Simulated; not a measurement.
# Ba2F2Zn2Sb2, r2SCAN: a self-consistent calculation at fixed positions

Program: an electronic-structure code (development build), plane waves with its own PAW datasets. The cell matches entry 7203813 of the Crystallography Open Database, at 0.998 times its volume per atom.

## Input

Lengths are in Å, energies in eV and positions fractional. Keys for the starting density, mixing and convergence are left out.

```yaml
crystal:
  lattice:
    - [4.435791, 0.0, 0.0]
    - [0.0, 4.435791, 0.0]
    - [0.0, 0.0, 9.773273]
  atoms:
    - { symbol: Ba, position: [0.75, 0.75, 0.35079] }
    - { symbol: Ba, position: [0.25, 0.25, 0.64921] }
    - { symbol: F, position: [0.25, 0.75, 0.5] }
    - { symbol: F, position: [0.75, 0.25, 0.5] }
    - { symbol: Zn, position: [0.25, 0.75, 0.0] }
    - { symbol: Zn, position: [0.75, 0.25, 0.0] }
    - { symbol: Sb, position: [0.25, 0.25, 0.16604] }
    - { symbol: Sb, position: [0.75, 0.75, 0.83396] }
kpoints:
  mp_grid: { grid: [4, 4, 2], shift: [0.0, 0.0, 0.0] }
magnetization:
  spin_polarized: false
scf:
  occupations: { method: fermi_dirac }
  lower_state_search: "off"
hamiltonian:
  pseudopotentials: { kind: paw }
  xc: r2scan
basis:
  ecutwfc: 500
```

## Result

- Free energy: -33208.2221 eV per cell, -4151.0278 eV per atom (its zero depends on the PAW datasets)
- Energy extrapolated to zero smearing: -33208.2065 eV per cell
- Valence electrons: 88
- k-points at the start of the run: 12
- Spin: not polarised

Electrons near each atom are the smooth valence density's integral over a sphere (radii in Å: Ba 1.40, F 0.96, Zn 1.40, Sb 1.40). The spheres may overlap, only waves up to 11 Å⁻¹ are summed, and the values aren't ionic charges.

| Atom | Electrons |
|---|---|
| Ba 1 | 7.34 |
| Ba 2 | 7.34 |
| F 3 | 6.73 |
| F 4 | 6.73 |
| Zn 5 | 11.18 |
| Zn 6 | 11.18 |
| Sb 7 | 13.25 |
| Sb 8 | 13.25 |

Long-wave Fourier components of the smooth valence density, as its integral over the cell times exp(-iG·r), in electrons:

| h k l | d, Å | Re | Im |
|---|---|---|---|
| 0 0 1 | 9.773 | 13.1 | 0.00 |
| 0 0 2 | 4.887 | 17.8 | 0.00 |
| 0 1 1 | 4.039 | -10.7 | 0.00 |
| 0 1 -1 | 4.039 | 10.7 | 0.00 |
| 1 0 1 | 4.039 | -10.7 | 0.00 |
| 1 0 -1 | 4.039 | 10.7 | 0.00 |
| 0 1 2 | 3.284 | -24.3 | 0.00 |
| 0 1 -2 | 3.284 | 24.3 | 0.00 |
| 1 0 2 | 3.284 | -24.3 | 0.00 |
| 1 0 -2 | 3.284 | 24.3 | 0.00 |
| 0 0 3 | 3.258 | -5.53 | 0.00 |
| 1 1 0 | 3.137 | 2.75 | 0.00 |
| 1 -1 0 | 3.137 | -2.75 | 0.00 |
| 1 1 1 | 2.986 | 0.87 | 0.00 |

This state isn't known to be the ground state.
